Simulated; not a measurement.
# Ge2Ce2Cr2, PBE: a self-consistent calculation at fixed positions

Program: an electronic-structure code (development build), plane waves with its own PAW datasets. The cell is a known structure type with other elements put in, at an estimated volume. It was generated, and needn't be a real material.

## Input

Lengths are in Å, energies in eV and positions fractional. Keys for the starting density, mixing and convergence are left out.

```yaml
crystal:
  lattice:
    - [2.1296364, 3.68863757, 0.0]
    - [-2.1296364, 3.68863757, 0.0]
    - [0.0, 0.0, 7.83078529]
  atoms:
    - { symbol: Ge, position: [0.3333, 0.3334, 0.25] }
    - { symbol: Ge, position: [0.6666, 0.6667, 0.75] }
    - { symbol: Ce, position: [0.0, 0.0, 0.0], spin: 1.0 }
    - { symbol: Ce, position: [0.0, 0.0, 0.5], spin: -1.0 }
    - { symbol: Cr, position: [0.3333, 0.3334, 0.75], spin: 3.0 }
    - { symbol: Cr, position: [0.6666, 0.6667, 0.25], spin: -3.0 }
kpoints:
  mp_grid: { grid: [5, 5, 3], shift: [0.0, 0.0, 0.0] }
magnetization:
  spin_polarized: true
scf:
  occupations: { method: fermi_dirac }
hamiltonian:
  pseudopotentials: { kind: paw }
  xc: pbe
basis:
  ecutwfc: 420
```

## Result

- Free energy: -28497.9895 eV per cell, -4749.6649 eV per atom (its zero depends on the PAW datasets)
- Energy extrapolated to zero smearing: -28497.8099 eV per cell
- Valence electrons: 80
- k-points at the start of the run: 38
- Spin: collinear
- Total spin moment of the cell: about 0.0 μB

Electrons near each atom are the smooth valence density's integral over a sphere (radii in Å: Ge 1.40, Ce 1.40, Cr 1.40). The spheres may overlap, only waves up to 11 Å⁻¹ are summed, and the values aren't ionic charges. The spin moments are the program's own, from other spheres that don't overlap.

| Atom | Electrons | Spin moment, μB |
|---|---|---|
| Ge 1 | 13.26 | 0.06 |
| Ge 2 | 13.26 | -0.06 |
| Ce 3 | 9.42 | 0.00 |
| Ce 4 | 9.42 | 0.00 |
| Cr 5 | 13.41 | 2.75 |
| Cr 6 | 13.41 | -2.75 |

Long-wave Fourier components of the smooth valence density, as its integral over the cell times exp(-iG·r), in electrons:

| h k l | d, Å | Re | Im |
|---|---|---|---|
| 0 0 2 | 3.915 | -30.8 | 0.00 |
| 1 0 0 | 3.689 | -9.06 | -0.01 |
| 0 1 0 | 3.689 | -9.06 | 0.01 |
| 1 1 0 | 3.689 | -9.05 | 0.00 |
| 1 0 1 | 3.337 | -0.49 | 0.00 |
| 1 0 -1 | 3.337 | 0.49 | 0.00 |
| 0 1 1 | 3.337 | -0.49 | 0.00 |
| 0 1 -1 | 3.337 | 0.49 | 0.00 |
| 1 1 1 | 3.337 | 0.49 | 0.00 |
| 1 1 -1 | 3.337 | -0.49 | 0.00 |
| 1 0 2 | 2.685 | 25.0 | 0.01 |
| 1 0 -2 | 2.685 | 25.0 | 0.01 |
| 0 1 2 | 2.685 | 25.0 | -0.01 |
| 0 1 -2 | 2.685 | 25.0 | -0.01 |

This state isn't known to be the ground state. An open f shell has many self-consistent states, and a run often ends in a higher one.
